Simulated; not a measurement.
# Si4Cu4Cr5, r2SCAN: a self-consistent calculation at fixed positions

Program: an electronic-structure code (development build), plane waves with its own PAW datasets. The cell is a known structure type with other elements put in, at an estimated volume. It was generated, and needn't be a real material.

## Input

Lengths are in Å, energies in eV and positions fractional. Keys for the starting density, mixing and convergence are left out.

```yaml
crystal:
  lattice:
    - [0.0, 0.0, 3.52867269]
    - [4.99388972, -4.99388972, 1.76433685]
    - [4.99388972, 4.99388972, -1.76433685]
  atoms:
    - { symbol: Si, position: [0.2481, 0.1923, 0.6885] }
    - { symbol: Si, position: [0.4404, 0.3115, 0.1923] }
    - { symbol: Si, position: [0.7519, 0.8077, 0.3115] }
    - { symbol: Si, position: [0.5596, 0.6885, 0.8077] }
    - { symbol: Cu, position: [0.39695, 0.68469, 0.47859] }
    - { symbol: Cu, position: [0.08164, 0.52141, 0.68469] }
    - { symbol: Cu, position: [0.60305, 0.31531, 0.52141] }
    - { symbol: Cu, position: [0.91836, 0.47859, 0.31531] }
    - { symbol: Cr, position: [0.12863, 0.06713, 0.32439] }
    - { symbol: Cr, position: [0.19576, 0.67561, 0.06713] }
    - { symbol: Cr, position: [0.87137, 0.93287, 0.67561] }
    - { symbol: Cr, position: [0.80424, 0.32439, 0.93287] }
    - { symbol: Cr, position: [0.5, 0.0, 0.0] }
kpoints:
  mp_grid: { grid: [5, 3, 3], shift: [0.0, 0.0, 0.0] }
magnetization:
  spin_polarized: false
scf:
  occupations: { method: fermi_dirac }
  lower_state_search: "off"
hamiltonian:
  pseudopotentials: { kind: paw }
  xc: r2scan
basis:
  ecutwfc: 500
```

## Result

- Free energy: -45991.8184 eV per cell, -3537.8322 eV per atom (its zero depends on the PAW datasets)
- Energy extrapolated to zero smearing: -45991.6183 eV per cell
- Valence electrons: 162
- k-points at the start of the run: 23
- Spin: not polarised

Electrons near each atom are the smooth valence density's integral over a sphere (radii in Å: Si 1.40, Cu 1.40, Cr 1.40). The spheres may overlap, only waves up to 11 Å⁻¹ are summed, and the values aren't ionic charges.

| Atom | Electrons |
|---|---|
| Si 1 | 3.75 |
| Si 2 | 3.75 |
| Si 3 | 3.75 |
| Si 4 | 3.75 |
| Cu 5 | 19.11 |
| Cu 6 | 19.11 |
| Cu 7 | 19.11 |
| Cu 8 | 19.11 |
| Cr 9 | 13.19 |
| Cr 10 | 13.19 |
| Cr 11 | 13.19 |
| Cr 12 | 13.19 |
| Cr 13 | 13.23 |

Long-wave Fourier components of the smooth valence density, as its integral over the cell times exp(-iG·r), in electrons:

| h k l | d, Å | Re | Im |
|---|---|---|---|
| 0 0 1 | 7.062 | -25.3 | 0.00 |
| 0 1 0 | 7.062 | -25.3 | 0.00 |
| 0 1 1 | 4.994 | 18.0 | 0.00 |
| 0 1 -1 | 4.994 | 18.0 | 0.00 |
| 0 0 2 | 3.531 | 16.0 | 0.00 |
| 0 2 0 | 3.531 | 16.0 | 0.00 |
| 1 0 0 | 3.327 | 10.2 | 0.00 |
| 1 0 -1 | 3.327 | 10.2 | 0.00 |
| 1 1 0 | 3.327 | 10.2 | 0.00 |
| 1 1 -1 | 3.327 | 10.2 | 0.00 |
| 0 1 2 | 3.158 | 13.9 | 0.00 |
| 0 2 1 | 3.158 | -9.63 | 0.00 |
| 0 1 -2 | 3.158 | -9.63 | 0.00 |
| 0 2 -1 | 3.158 | 13.9 | 0.00 |

This state isn't known to be the ground state.
